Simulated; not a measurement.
# Ho2Cl4, r2SCAN: a self-consistent calculation at fixed positions

Program: an electronic-structure code (development build), plane waves with its own PAW datasets. The cell is a known structure type with other elements put in, then strained and with its atoms displaced. It was generated, and needn't be a real material.

## Input

Lengths are in Å, energies in eV and positions fractional. Keys for the starting density, mixing and convergence are left out.

```yaml
crystal:
  lattice:
    - [6.44034, -0.001648, 0.001959]
    - [-0.001723, 6.730554, -0.00266]
    - [0.001291, -0.001677, 4.241965]
  atoms:
    - { symbol: Ho, position: [0.010432, 0.064135, 0.05159], spin: 4.0 }
    - { symbol: Ho, position: [0.535438, 0.566709, 0.499635], spin: -4.0 }
    - { symbol: Cl, position: [0.291108, 0.370555, 0.98781] }
    - { symbol: Cl, position: [0.726997, 0.675006, 0.947514] }
    - { symbol: Cl, position: [0.733895, 0.118678, 0.477341] }
    - { symbol: Cl, position: [0.243728, 0.842006, 0.522052] }
kpoints:
  mp_grid: { grid: [3, 3, 4], shift: [0.5, 0.5, 0.5] }
magnetization:
  spin_polarized: true
scf:
  occupations: { method: fermi_dirac, width: 0.0673 }
hamiltonian:
  pseudopotentials: { kind: paw }
  xc: r2scan
basis:
  ecutwfc: 500
```

## Result

- Free energy: -27012.2111 eV per cell, -4502.0352 eV per atom (its zero depends on the PAW datasets)
- Energy extrapolated to zero smearing: -27012.2087 eV per cell
- Valence electrons: 70
- k-points at the start of the run: 18
- Spin: collinear
- Total spin moment of the cell: about 0.0 μB

Electrons near each atom are the smooth valence density's integral over a sphere (radii in Å: Ho 1.40, Cl 1.28). The spheres may overlap, only waves up to 11 Å⁻¹ are summed, and the values aren't ionic charges. The spin moments are the program's own, from other spheres that don't overlap.

| Atom | Electrons | Spin moment, μB |
|---|---|---|
| Ho 1 | 18.91 | 3.02 |
| Ho 2 | 19.04 | -3.02 |
| Cl 3 | 6.25 | 0.00 |
| Cl 4 | 6.36 | 0.01 |
| Cl 5 | 6.26 | -0.01 |
| Cl 6 | 6.26 | 0.00 |

Long-wave Fourier components of the smooth valence density, as its integral over the cell times exp(-iG·r), in electrons:

| h k l | d, Å | Re | Im |
|---|---|---|---|
| 0 1 0 | 6.731 | 0.97 | 2.29 |
| 1 0 0 | 6.440 | -2.46 | 2.94 |
| 1 -1 0 | 4.654 | 33.9 | 10.2 |
| 1 1 0 | 4.652 | 29.2 | -14.7 |
| 0 0 1 | 4.242 | -1.05 | -3.22 |
| 0 1 -1 | 3.590 | 20.4 | -6.56 |
| 0 1 1 | 3.587 | 12.7 | -17.5 |
| 1 0 1 | 3.544 | 27.3 | -9.36 |
| 1 0 -1 | 3.542 | 27.6 | 0.60 |
| 0 2 0 | 3.365 | 16.1 | -21.2 |
| 2 0 0 | 3.220 | 12.4 | -8.32 |
| 1 -1 1 | 3.137 | 13.7 | -0.85 |
| 1 1 -1 | 3.135 | -8.92 | 7.59 |
| 1 1 1 | 3.134 | -10.6 | -2.64 |

This state isn't known to be the ground state. An open f shell has many self-consistent states, and a run often ends in a higher one.
